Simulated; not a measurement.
# As6Al4K6, r2SCAN: a self-consistent calculation at fixed positions

Program: an electronic-structure code (development build), plane waves with its own PAW datasets. The cell is a slab in vacuum. It was generated, and needn't be a real material.

## Input

Lengths are in Å, energies in eV and positions fractional. Keys for the starting density, mixing and convergence are left out.

```yaml
crystal:
  lattice:
    - [7.367008, 0.0, 0.0]
    - [-3.679402, 9.944839, 0.0]
    - [0.0, 0.0, 21.88515765]
  atoms:
    - { symbol: As, position: [0.185316, 0.52368, 0.38839108] }
    - { symbol: As, position: [0.784352, 0.454298, 0.52461391] }
    - { symbol: As, position: [0.767179, 0.214753, 0.39613527] }
    - { symbol: As, position: [0.2648, 0.800415, 0.54202552] }
    - { symbol: As, position: [0.879875, 0.752902, 0.39456436] }
    - { symbol: As, position: [0.113018, 0.250148, 0.5340961] }
    - { symbol: Al, position: [0.015271, 0.634837, 0.59680314] }
    - { symbol: Al, position: [0.981336, 0.325561, 0.46460808] }
    - { symbol: Al, position: [0.98962, 0.346962, 0.61160892] }
    - { symbol: Al, position: [0.045617, 0.643223, 0.45588966] }
    - { symbol: K, position: [0.581832, 0.451842, 0.3972632] }
    - { symbol: K, position: [0.494598, 0.566599, 0.54489934] }
    - { symbol: K, position: [0.491816, 0.860084, 0.39171576] }
    - { symbol: K, position: [0.518422, 0.14012, 0.52832796] }
    - { symbol: K, position: [0.140222, 0.09069, 0.39161172] }
    - { symbol: K, position: [0.8893, 0.922726, 0.52370825] }
kpoints:
  mp_grid: { grid: [3, 2, 1], shift: [0.5, 0.5, 0.0] }
magnetization:
  spin_polarized: false
scf:
  occupations: { method: gaussian, width: 0.0123 }
  lower_state_search: "off"
hamiltonian:
  pseudopotentials: { kind: paw }
  xc: r2scan
efield:
  axis: 3
  dipole_correction: true
  amplitude: 0.129
basis:
  ecutwfc: 500
```

## Result

- Free energy: -40606.0721 eV per cell, -2537.8795 eV per atom (its zero depends on the PAW datasets)
- Energy extrapolated to zero smearing: -40606.0721 eV per cell
- Valence electrons: 156
- k-points at the start of the run: 3
- Spin: not polarised

Electrons near each atom are the smooth valence density's integral over a sphere (radii in Å: As 1.40, Al 1.40, K 1.40). The spheres may overlap, only waves up to 11 Å⁻¹ are summed, and the values aren't ionic charges.

| Atom | Electrons |
|---|---|
| As 1 | 13.95 |
| As 2 | 14.16 |
| As 3 | 14.08 |
| As 4 | 14.05 |
| As 5 | 14.00 |
| As 6 | 14.39 |
| Al 7 | 1.87 |
| Al 8 | 2.62 |
| Al 9 | 1.85 |
| Al 10 | 2.15 |
| K 11 | 7.87 |
| K 12 | 7.86 |
| K 13 | 7.81 |
| K 14 | 7.83 |
| K 15 | 7.81 |
| K 16 | 7.83 |

Long-wave Fourier components of the smooth valence density, as its integral over the cell times exp(-iG·r), in electrons:

| h k l | d, Å | Re | Im |
|---|---|---|---|
| 0 0 1 | 21.885 | -136 | -27.6 |
| 0 0 2 | 10.943 | 84.4 | 37.0 |
| 0 1 0 | 9.945 | -17.0 | -2.48 |
| 0 1 1 | 9.054 | 15.9 | 5.10 |
| 0 1 -1 | 9.054 | 12.7 | 1.10 |
| 0 1 2 | 7.360 | -9.69 | -7.51 |
| 0 1 -2 | 7.360 | -5.57 | -1.82 |
| 0 0 3 | 7.295 | -26.3 | -20.4 |
| 1 0 0 | 6.909 | 19.2 | 3.97 |
| 1 -1 0 | 6.907 | -11.6 | -0.24 |
| 1 0 1 | 6.589 | -8.96 | -6.88 |
| 1 0 -1 | 6.589 | -23.3 | 0.57 |
| 1 -1 1 | 6.587 | 12.7 | 2.30 |
| 1 -1 -1 | 6.587 | 6.84 | 1.06 |

This state isn't known to be the ground state.
